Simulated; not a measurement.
# Tl2Ba2Ag2Se6, PBEsol: a self-consistent calculation at fixed positions

Program: an electronic-structure code (development build), plane waves with its own PAW datasets. The cell is a known structure type with other elements put in, at an estimated volume. It was generated, and needn't be a real material.

## Input

Lengths are in Å, energies in eV and positions fractional. Keys for the starting density, mixing and convergence are left out.

```yaml
crystal:
  lattice:
    - [4.243615, 0.0, 0.0]
    - [2.121808, -7.876186, 0.0]
    - [0.0, 0.0, -10.907267]
  atoms:
    - { symbol: Tl, position: [0.74485, 0.5103, 0.75] }
    - { symbol: Tl, position: [0.25515, 0.4897, 0.25] }
    - { symbol: Ba, position: [0.0, 0.0, 0.0] }
    - { symbol: Ba, position: [0.0, 0.0, 0.5] }
    - { symbol: Ag, position: [0.45835, 0.0833, 0.75] }
    - { symbol: Ag, position: [0.54165, 0.9167, 0.25] }
    - { symbol: Se, position: [0.06044, 0.87912, 0.75] }
    - { symbol: Se, position: [0.93956, 0.12088, 0.25] }
    - { symbol: Se, position: [0.37864, 0.24272, 0.96002] }
    - { symbol: Se, position: [0.62136, 0.75728, 0.46002] }
    - { symbol: Se, position: [0.62136, 0.75728, 0.03998] }
    - { symbol: Se, position: [0.37864, 0.24272, 0.53998] }
kpoints:
  mp_grid: { grid: [5, 3, 2], shift: [0.0, 0.5, 0.5] }
magnetization:
  spin_polarized: false
scf:
  occupations: { method: fermi_dirac, width: 0.0349 }
  lower_state_search: "off"
hamiltonian:
  pseudopotentials: { kind: paw }
  xc: pbesol
basis:
  ecutwfc: 420
```

## Result

- Free energy: -81909.8651 eV per cell, -6825.8221 eV per atom (its zero depends on the PAW datasets)
- Energy extrapolated to zero smearing: -81909.8233 eV per cell
- Valence electrons: 180
- k-points at the start of the run: 8
- Spin: not polarised

Electrons near each atom are the smooth valence density's integral over a sphere (radii in Å: Tl 1.40, Ba 1.40, Ag 1.40, Se 1.40). The spheres may overlap, only waves up to 11 Å⁻¹ are summed, and the values aren't ionic charges.

| Atom | Electrons |
|---|---|
| Tl 1 | 11.09 |
| Tl 2 | 11.09 |
| Ba 3 | 7.59 |
| Ba 4 | 7.59 |
| Ag 5 | 18.10 |
| Ag 6 | 18.10 |
| Se 7 | 14.99 |
| Se 8 | 14.99 |
| Se 9 | 14.94 |
| Se 10 | 14.94 |
| Se 11 | 14.94 |
| Se 12 | 14.94 |

Long-wave Fourier components of the smooth valence density, as its integral over the cell times exp(-iG·r), in electrons:

| h k l | d, Å | Re | Im |
|---|---|---|---|
| 0 1 0 | 7.876 | 48.8 | 0.00 |
| 0 1 1 | 6.385 | 10.2 | 0.00 |
| 0 1 -1 | 6.385 | -10.2 | 0.00 |
| 0 0 2 | 5.454 | -18.6 | 0.00 |
| 0 1 2 | 4.484 | -13.5 | 0.00 |
| 0 1 -2 | 4.484 | -13.5 | 0.00 |
| 1 0 0 | 4.098 | -32.1 | 0.00 |
| 1 1 0 | 4.098 | -32.1 | 0.00 |
| 0 2 0 | 3.938 | -6.61 | 0.00 |
| 1 0 1 | 3.836 | 8.27 | 0.00 |
| 1 0 -1 | 3.836 | -8.27 | 0.00 |
| 1 1 1 | 3.836 | -8.27 | 0.00 |
| 1 1 -1 | 3.836 | 8.27 | 0.00 |
| 0 2 1 | 3.704 | 3.53 | 0.00 |

This state isn't known to be the ground state.
